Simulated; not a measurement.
# Cl6Bi2, PBE: a self-consistent calculation at fixed positions

Program: an electronic-structure code (development build), plane waves with its own PAW datasets. The cell is a known structure type with other elements put in, at an estimated volume. It was generated, and needn't be a real material.

## Input

Lengths are in Å, energies in eV and positions fractional. Keys for the starting density, mixing and convergence are left out.

```yaml
crystal:
  lattice:
    - [3.505566, 6.058453, 0.0]
    - [3.505566, -6.058453, 0.0]
    - [2.339343, 0.0, -6.197438]
  atoms:
    - { symbol: Cl, position: [0.224, 0.224, 0.798] }
    - { symbol: Cl, position: [0.776, 0.776, 0.202] }
    - { symbol: Cl, position: [0.962, 0.6, 0.736] }
    - { symbol: Cl, position: [0.4, 0.038, 0.264] }
    - { symbol: Cl, position: [0.038, 0.4, 0.264] }
    - { symbol: Cl, position: [0.6, 0.962, 0.736] }
    - { symbol: Bi, position: [0.175, 0.825, 0.0] }
    - { symbol: Bi, position: [0.825, 0.175, 0.0] }
kpoints:
  mp_grid: { grid: [3, 3, 3], shift: [0.5, 0.5, 0.0] }
magnetization:
  spin_polarized: false
scf:
  occupations: { method: fermi_dirac }
  lower_state_search: "off"
hamiltonian:
  pseudopotentials: { kind: paw }
  xc: pbe
basis:
  ecutwfc: 420
```

## Result

- Free energy: -31277.8345 eV per cell, -3909.7293 eV per atom (its zero depends on the PAW datasets)
- Energy extrapolated to zero smearing: -31277.8345 eV per cell
- Valence electrons: 72
- k-points at the start of the run: 10
- Spin: not polarised

Electrons near each atom are the smooth valence density's integral over a sphere (radii in Å: Cl 1.28, Bi 1.40). The spheres may overlap, only waves up to 11 Å⁻¹ are summed, and the values aren't ionic charges.

| Atom | Electrons |
|---|---|
| Cl 1 | 6.19 |
| Cl 2 | 6.19 |
| Cl 3 | 6.18 |
| Cl 4 | 6.18 |
| Cl 5 | 6.18 |
| Cl 6 | 6.18 |
| Bi 7 | 12.57 |
| Bi 8 | 12.57 |

Long-wave Fourier components of the smooth valence density, as the integral over the cell of the density times exp(-iG·r), in electrons:

| h k l | d, Å | Re | Im |
|---|---|---|---|
| 0 0 1 | 6.197 | 26.1 | 0.00 |
| 1 -1 0 | 6.059 | -17.7 | 0.00 |
| 0 1 0 | 5.768 | 14.6 | 0.00 |
| 1 0 0 | 5.768 | 14.6 | 0.00 |
| 0 1 1 | 5.082 | 12.0 | 0.00 |
| 1 0 1 | 5.082 | 12.0 | 0.00 |
| 1 -1 1 | 4.332 | -8.09 | 0.00 |
| 1 -1 -1 | 4.332 | -8.09 | 0.00 |
| 0 1 -1 | 3.689 | 7.82 | 0.00 |
| 1 0 -1 | 3.689 | 7.82 | 0.00 |
| 1 1 1 | 3.445 | 12.9 | 0.00 |
| 1 -2 0 | 3.439 | -19.2 | 0.00 |
| 2 -1 0 | 3.439 | -19.2 | 0.00 |
| 1 1 0 | 3.280 | -4.97 | 0.00 |

This state isn't known to be the ground state.
